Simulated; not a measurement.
# Au2SrSi2, r2SCANh: a self-consistent calculation at fixed positions

Program: an electronic-structure code (development build), plane waves with its own PAW datasets. The cell is strained, with displaced atoms. It was generated, and needn't be a real material.

## Input

Lengths are in Å, energies in eV and positions fractional. Keys for the starting density, mixing and convergence are left out.

```yaml
crystal:
  lattice:
    - [-0.008933, 4.477704, -0.007283]
    - [4.450698, -0.008933, -0.006113]
    - [2.227974, 2.242835, -5.163748]
  atoms:
    - { symbol: Au, position: [0.739349, 0.251488, 0.498875] }
    - { symbol: Au, position: [0.2237, 0.750657, 0.473359] }
    - { symbol: Sr, position: [0.997095, 0.011348, 0.987546] }
    - { symbol: Si, position: [0.312502, 0.34339, 0.301623] }
    - { symbol: Si, position: [0.642511, 0.628089, 0.75167] }
kpoints:
  mp_grid: { grid: [3, 3, 2], shift: [0, 0, 0] }
magnetization:
  spin_polarized: false
scf:
  occupations: { method: gaussian, width: 0.1042 }
hamiltonian:
  pseudopotentials: { kind: paw }
  xc: r2scanh
basis:
  ecutwfc: 500
```

## Result

The hybrid ran on the mesh above. Its free energy and density were then corrected to a 5×5×4 mesh, by adding the change that an r2SCAN run showed between the two meshes.

- Free energy: -31159.4060 eV per cell, -6231.8812 eV per atom (its zero depends on the PAW datasets)
- Valence electrons: 56
- k-points at the start of the run: 10
- Spin: not polarised

Electrons near each atom are the smooth valence density's integral over a sphere (radii in Å: Au 1.40, Sr 1.40, Si 1.40). The spheres may overlap, only waves up to 11 Å⁻¹ are summed, and the values aren't ionic charges.

| Atom | Electrons |
|---|---|
| Au 1 | 18.10 |
| Au 2 | 18.14 |
| Sr 3 | 8.03 |
| Si 4 | 3.65 |
| Si 5 | 3.29 |

Long-wave Fourier components of the smooth valence density, as the integral over the cell of the density times exp(-iG·r), in electrons:

| h k l | d, Å | Re | Im |
|---|---|---|---|
| 0 0 1 | 5.157 | -25.2 | -2.08 |
| 1 0 1 | 4.112 | -0.56 | -0.08 |
| 1 0 0 | 4.102 | 5.62 | -0.01 |
| 0 1 1 | 4.090 | 5.93 | 0.44 |
| 0 1 0 | 4.082 | 3.62 | -0.67 |
| 1 -1 0 | 3.163 | -17.1 | -2.45 |
| 1 1 1 | 3.150 | -16.6 | -4.48 |
| 1 0 2 | 2.731 | 9.36 | 1.78 |
| 0 1 2 | 2.724 | 1.79 | -0.54 |
| 1 0 -1 | 2.723 | 5.99 | 0.20 |
| 0 1 -1 | 2.717 | 3.53 | -0.12 |
| 1 -1 1 | 2.697 | 24.4 | 5.03 |
| 1 -1 -1 | 2.696 | 24.7 | 0.70 |
| 1 1 2 | 2.693 | 23.8 | 6.18 |

This state isn't known to be the ground state.
